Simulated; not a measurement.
# Li4Co2Sn2S8, r2SCAN +U: a self-consistent calculation at fixed positions

Program: an electronic-structure code (development build), plane waves with its own PAW datasets. The cell is strained, with displaced atoms. It was generated, and needn't be a real material.

## Input

Lengths are in Å, energies in eV and positions fractional. Keys for the starting density, mixing and convergence are left out.

```yaml
crystal:
  lattice:
    - [6.428383, 0.003671, -0.022639]
    - [0.003888, 6.855786, 0.078287]
    - [-0.026657, 0.092527, 7.836109]
  atoms:
    - { symbol: Li, position: [0.297599, 0.161461, 0.450825] }
    - { symbol: Li, position: [0.799088, 0.842008, 0.933018] }
    - { symbol: Li, position: [0.298257, 0.65114, 0.217298] }
    - { symbol: Li, position: [0.816212, 0.355656, 0.705243] }
    - { symbol: Co, position: [0.803226, 0.323162, 0.209757] }
    - { symbol: Co, position: [0.303733, 0.673035, 0.721686] }
    - { symbol: Sn, position: [0.299495, 0.170786, 0.95924] }
    - { symbol: Sn, position: [0.806716, 0.833254, 0.448263] }
    - { symbol: S, position: [0.406644, 0.340643, 0.200943] }
    - { symbol: S, position: [0.929112, 0.681942, 0.699606] }
    - { symbol: S, position: [0.920448, 0.172698, 0.946629] }
    - { symbol: S, position: [0.421574, 0.800403, 0.456761] }
    - { symbol: S, position: [0.420894, 0.874912, 0.966084] }
    - { symbol: S, position: [0.907697, 0.156815, 0.449852] }
    - { symbol: S, position: [0.424295, 0.349375, 0.711745] }
    - { symbol: S, position: [0.922676, 0.660259, 0.196564] }
kpoints:
  mp_grid: { grid: [3, 3, 3], shift: [0.5, 0.0, 0.0] }
magnetization:
  spin_polarized: false
scf:
  occupations: { method: fermi_dirac, width: 0.0146 }
  lower_state_search: "off"
hamiltonian:
  pseudopotentials: { kind: paw }
  xc: r2scan
  hubbard:
    projectors: all-electron-ortho-atomic
    sites: [{ species: Co, l: d, u_eff: 4.29 }]
basis:
  ecutwfc: 500
```

## Result

- Free energy: -30412.2894 eV per cell, -1900.7681 eV per atom (its zero depends on the PAW datasets)
- Energy extrapolated to zero smearing: -30412.2843 eV per cell
- Valence electrons: 122
- k-points at the start of the run: 14
- Spin: not polarised

Electrons near each atom are the smooth valence density's integral over a sphere (radii in Å: Li 1.40, Co 1.39, Sn 1.40, S 1.32). The spheres may overlap, only waves up to 11 Å⁻¹ are summed, and the values aren't ionic charges.

| Atom | Electrons |
|---|---|
| Li 1 | 2.70 |
| Li 2 | 2.90 |
| Li 3 | 3.02 |
| Li 4 | 2.87 |
| Co 5 | 16.21 |
| Co 6 | 16.22 |
| Sn 7 | 12.56 |
| Sn 8 | 12.39 |
| S 9 | 5.42 |
| S 10 | 5.44 |
| S 11 | 5.37 |
| S 12 | 5.35 |
| S 13 | 5.54 |
| S 14 | 5.47 |
| S 15 | 5.38 |
| S 16 | 5.36 |

Eigenvalues of the Hubbard occupation matrices (for one spin):

- Co 5 3d: 0.15 0.67 0.98 0.99 0.99
- Co 6 3d: 0.17 0.65 0.98 0.99 0.99

Long-wave Fourier components of the smooth valence density, as its integral over the cell times exp(-iG·r), in electrons:

| h k l | d, Å | Re | Im |
|---|---|---|---|
| 0 0 1 | 7.834 | 1.64 | -0.47 |
| 0 1 0 | 6.854 | -2.94 | -0.10 |
| 1 0 0 | 6.428 | 0.85 | -0.46 |
| 0 1 1 | 5.219 | -17.3 | -21.6 |
| 0 1 -1 | 5.100 | 18.7 | -20.9 |
| 1 0 -1 | 4.987 | -31.1 | -1.79 |
| 1 0 1 | 4.953 | 23.3 | -20.6 |
| 1 1 0 | 4.692 | 7.77 | -1.10 |
| 1 -1 0 | 4.686 | -6.33 | 3.70 |
| 1 -1 -1 | 4.059 | 3.03 | -12.5 |
| 1 1 1 | 4.045 | -12.7 | -6.37 |
| 1 1 -1 | 4.006 | 2.88 | -12.8 |
| 1 -1 1 | 3.985 | -11.7 | -7.11 |
| 0 0 2 | 3.917 | -9.54 | -0.64 |

This state isn't known to be the ground state.
